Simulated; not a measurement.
# Eu3Ga4Ni4, PBE: a self-consistent calculation at fixed positions

Program: an electronic-structure code (development build), plane waves with its own PAW datasets. The cell is strained, with displaced atoms. It was generated, and needn't be a real material.

## Input

Lengths are in Å, energies in eV and positions fractional. Keys for the starting density, mixing and convergence are left out.

```yaml
crystal:
  lattice:
    - [-3.654808, 3.70156, 3.601026]
    - [3.615134, -3.750517, 3.610309]
    - [3.591925, 3.687634, -3.649983]
  atoms:
    - { symbol: Eu, position: [0.016003, 0.526998, 0.544209] }
    - { symbol: Eu, position: [0.487588, 0.979416, 0.503153] }
    - { symbol: Eu, position: [0.490295, 0.498857, 0.999021] }
    - { symbol: Ga, position: [0.577822, 0.566186, 0.559799] }
    - { symbol: Ga, position: [0.414847, 0.990758, 0.998013] }
    - { symbol: Ga, position: [0.031375, 0.004782, 0.429667] }
    - { symbol: Ga, position: [0.972467, 0.3818, 0.978198] }
    - { symbol: Ni, position: [0.256156, 0.233731, 0.247185] }
    - { symbol: Ni, position: [0.756993, 0.021728, 0.022776] }
    - { symbol: Ni, position: [0.96791, 0.973261, 0.719995] }
    - { symbol: Ni, position: [0.999401, 0.76345, 0.008592] }
kpoints:
  mp_grid: { grid: [4, 4, 4], shift: [0.0, 0.5, 0.5] }
magnetization:
  spin_polarized: false
scf:
  occupations: { method: fermi_dirac }
  lower_state_search: "off"
hamiltonian:
  pseudopotentials: { kind: paw }
  xc: pbe
basis:
  ecutwfc: 420
```

## Result

- Free energy: -64774.6406 eV per cell, -5888.6037 eV per atom (its zero depends on the PAW datasets)
- Energy extrapolated to zero smearing: -64773.3932 eV per cell
- Valence electrons: 175
- k-points at the start of the run: 32
- Spin: not polarised

Electrons near each atom are the smooth valence density's integral over a sphere (radii in Å: Eu 1.40, Ga 1.40, Ni 1.38). The spheres may overlap, only waves up to 11 Å⁻¹ are summed, and the values aren't ionic charges.

| Atom | Electrons |
|---|---|
| Eu 1 | 14.84 |
| Eu 2 | 14.81 |
| Eu 3 | 14.81 |
| Ga 4 | 12.59 |
| Ga 5 | 12.55 |
| Ga 6 | 12.54 |
| Ga 7 | 12.28 |
| Ni 8 | 18.10 |
| Ni 9 | 17.96 |
| Ni 10 | 18.04 |
| Ni 11 | 17.87 |

Long-wave Fourier components of the smooth valence density, as its integral over the cell times exp(-iG·r), in electrons:

| h k l | d, Å | Re | Im |
|---|---|---|---|
| 1 -1 0 | 5.204 | 21.6 | -3.07 |
| 0 1 -1 | 5.196 | 22.4 | -0.34 |
| 1 0 -1 | 5.126 | 21.3 | -1.65 |
| 1 0 0 | 5.125 | 21.2 | -0.65 |
| 0 0 1 | 5.114 | 18.3 | 1.60 |
| 0 1 0 | 5.069 | 25.6 | 1.71 |
| 1 -1 1 | 3.694 | -7.17 | -1.63 |
| 1 1 -1 | 3.605 | 5.38 | 2.27 |
| 1 -1 -1 | 3.603 | -2.96 | 8.51 |
| 1 -2 1 | 3.017 | -16.5 | 5.35 |
| 2 -1 0 | 3.001 | -14.0 | -12.3 |
| 0 1 -2 | 2.993 | -12.3 | 16.2 |
| 2 -1 -1 | 2.976 | -7.52 | -14.4 |
| 1 1 -2 | 2.971 | -12.7 | 3.36 |

This state isn't known to be the ground state.
